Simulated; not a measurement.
# FeF6Rb2Na, a composed functional: a self-consistent calculation at fixed positions

Program: an electronic-structure code (development build), plane waves with its own PAW datasets. The cell is strained, with displaced atoms. It was generated, and needn't be a real material.

## Input

Lengths are in Å, energies in eV and positions fractional. Keys for the starting density, mixing and convergence are left out.

```yaml
crystal:
  lattice:
    - [-0.003588, 4.23293, 4.236395]
    - [4.231459, -0.002077, 4.234884]
    - [4.230194, 4.230154, -0.000812]
  atoms:
    - { symbol: Fe, position: [0.990074, 0.01081, 0.993446] }
    - { symbol: F, position: [0.769749, 0.233484, 0.230773] }
    - { symbol: F, position: [0.223022, 0.793246, 0.224278] }
    - { symbol: F, position: [0.225842, 0.755465, 0.782083] }
    - { symbol: F, position: [0.763832, 0.219593, 0.781891] }
    - { symbol: F, position: [0.220501, 0.22882, 0.777114] }
    - { symbol: F, position: [0.776134, 0.768787, 0.224821] }
    - { symbol: Rb, position: [0.240984, 0.268896, 0.248416] }
    - { symbol: Rb, position: [0.736376, 0.759335, 0.758358] }
    - { symbol: Na, position: [0.492454, 0.523666, 0.491346] }
kpoints:
  mp_grid: { grid: [4, 4, 4], shift: [0.0, 0.0, 0.0] }
magnetization:
  spin_polarized: false
scf:
  occupations: { method: fermi_dirac }
  lower_state_search: "off"
hamiltonian:
  pseudopotentials: { kind: paw }
  xc: { exchange: { rpbe: 0.27, slater: 0.73 }, correlation: pbe }
basis:
  ecutwfc: 420
```

## Result

- Free energy: -16973.5246 eV per cell, -1697.3525 eV per atom (its zero depends on the PAW datasets)
- Energy extrapolated to zero smearing: -16973.3913 eV per cell
- Valence electrons: 85
- k-points at the start of the run: 36
- Spin: not polarised

Electrons near each atom are the smooth valence density's integral over a sphere (radii in Å: Fe 1.40, F 0.96, Rb 1.40, Na 1.40). The spheres may overlap, only waves up to 11 Å⁻¹ are summed, and the values aren't ionic charges.

| Atom | Electrons |
|---|---|
| Fe 1 | 16.46 |
| F 2 | 6.65 |
| F 3 | 6.65 |
| F 4 | 6.65 |
| F 5 | 6.68 |
| F 6 | 6.66 |
| F 7 | 6.66 |
| Rb 8 | 7.45 |
| Rb 9 | 7.45 |
| Na 10 | 8.40 |

Long-wave Fourier components of the smooth valence density, as its integral over the cell times exp(-iG·r), in electrons:

| h k l | d, Å | Re | Im |
|---|---|---|---|
| 1 0 0 | 4.892 | 11.4 | 0.56 |
| 0 1 0 | 4.889 | 11.0 | 0.22 |
| 0 0 1 | 4.888 | 12.8 | -0.04 |
| 1 1 1 | 4.886 | 10.0 | 0.84 |
| 1 1 0 | 4.236 | 21.7 | -0.22 |
| 0 1 1 | 4.233 | 21.6 | -0.43 |
| 1 0 1 | 4.233 | 21.8 | 0.99 |
| 1 0 -1 | 2.995 | 16.2 | 0.88 |
| 1 -1 0 | 2.995 | 15.8 | 3.51 |
| 2 1 1 | 2.994 | 15.9 | 1.13 |
| 0 1 -1 | 2.994 | 16.3 | -2.25 |
| 1 2 1 | 2.993 | 15.4 | -4.03 |
| 1 1 2 | 2.991 | 15.9 | 1.22 |
| 2 1 0 | 2.555 | 2.10 | 0.93 |

This state isn't known to be the ground state.
